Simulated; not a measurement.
# Sn4Rb4, r2SCAN: a self-consistent calculation at fixed positions

Program: an electronic-structure code (development build), plane waves with its own PAW datasets. The cell is disordered. It was generated, and needn't be a real material.

## Input

Lengths are in Å, energies in eV and positions fractional. Keys for the starting density, mixing and convergence are left out.

```yaml
crystal:
  lattice:
    - [6.355217, 0.676264, 0.322223]
    - [0.39619, 6.5894, -0.632902]
    - [-0.413051, 0.378177, 6.391108]
  atoms:
    - { symbol: Sn, position: [0.387761, 0.035973, 0.762363] }
    - { symbol: Sn, position: [0.164097, 0.283277, 0.445321] }
    - { symbol: Sn, position: [0.383076, 0.33586, 0.067164] }
    - { symbol: Sn, position: [0.712986, 0.840091, 0.472045] }
    - { symbol: Rb, position: [0.922557, 0.134109, 0.04001] }
    - { symbol: Rb, position: [0.009945, 0.611597, 0.82289] }
    - { symbol: Rb, position: [0.251972, 0.748485, 0.344389] }
    - { symbol: Rb, position: [0.650043, 0.329043, 0.524484] }
kpoints:
  mp_grid: { grid: [3, 3, 3], shift: [0.5, 0.5, 0.0] }
magnetization:
  spin_polarized: false
scf:
  occupations: { method: fermi_dirac }
  lower_state_search: "off"
hamiltonian:
  pseudopotentials: { kind: paw }
  xc: r2scan
basis:
  ecutwfc: 500
```

## Result

- Free energy: -37264.1299 eV per cell, -4658.0162 eV per atom (its zero depends on the PAW datasets)
- Energy extrapolated to zero smearing: -37264.0448 eV per cell
- Valence electrons: 92
- k-points at the start of the run: 14
- Spin: not polarised

Electrons near each atom are the smooth valence density's integral over a sphere (radii in Å: Sn 1.40, Rb 1.40). The spheres may overlap, only waves up to 11 Å⁻¹ are summed, and the values aren't ionic charges.

| Atom | Electrons |
|---|---|
| Sn 1 | 12.33 |
| Sn 2 | 12.36 |
| Sn 3 | 12.37 |
| Sn 4 | 12.24 |
| Rb 5 | 7.53 |
| Rb 6 | 7.54 |
| Rb 7 | 7.56 |
| Rb 8 | 7.58 |

Long-wave Fourier components of the smooth valence density, as its integral over the cell times exp(-iG·r), in electrons:

| h k l | d, Å | Re | Im |
|---|---|---|---|
| 0 1 0 | 6.542 | 5.45 | -14.8 |
| 0 0 1 | 6.410 | -12.6 | 0.65 |
| 1 0 0 | 6.317 | -5.68 | -13.2 |
| 1 1 0 | 4.956 | -19.1 | 8.90 |
| 0 1 -1 | 4.672 | -0.88 | -15.6 |
| 1 0 -1 | 4.502 | 2.49 | -5.01 |
| 1 0 1 | 4.497 | -1.43 | -10.4 |
| 0 1 1 | 4.490 | -5.25 | -1.42 |
| 1 -1 0 | 4.221 | 7.13 | 0.35 |
| 1 1 -1 | 3.981 | 6.51 | 19.4 |
| 1 1 1 | 3.863 | 14.4 | -4.05 |
| 1 -1 1 | 3.566 | 13.6 | -20.5 |
| 1 -1 -1 | 3.486 | -14.9 | 4.86 |
| 0 2 0 | 3.271 | -14.6 | 10.0 |

This state isn't known to be the ground state.
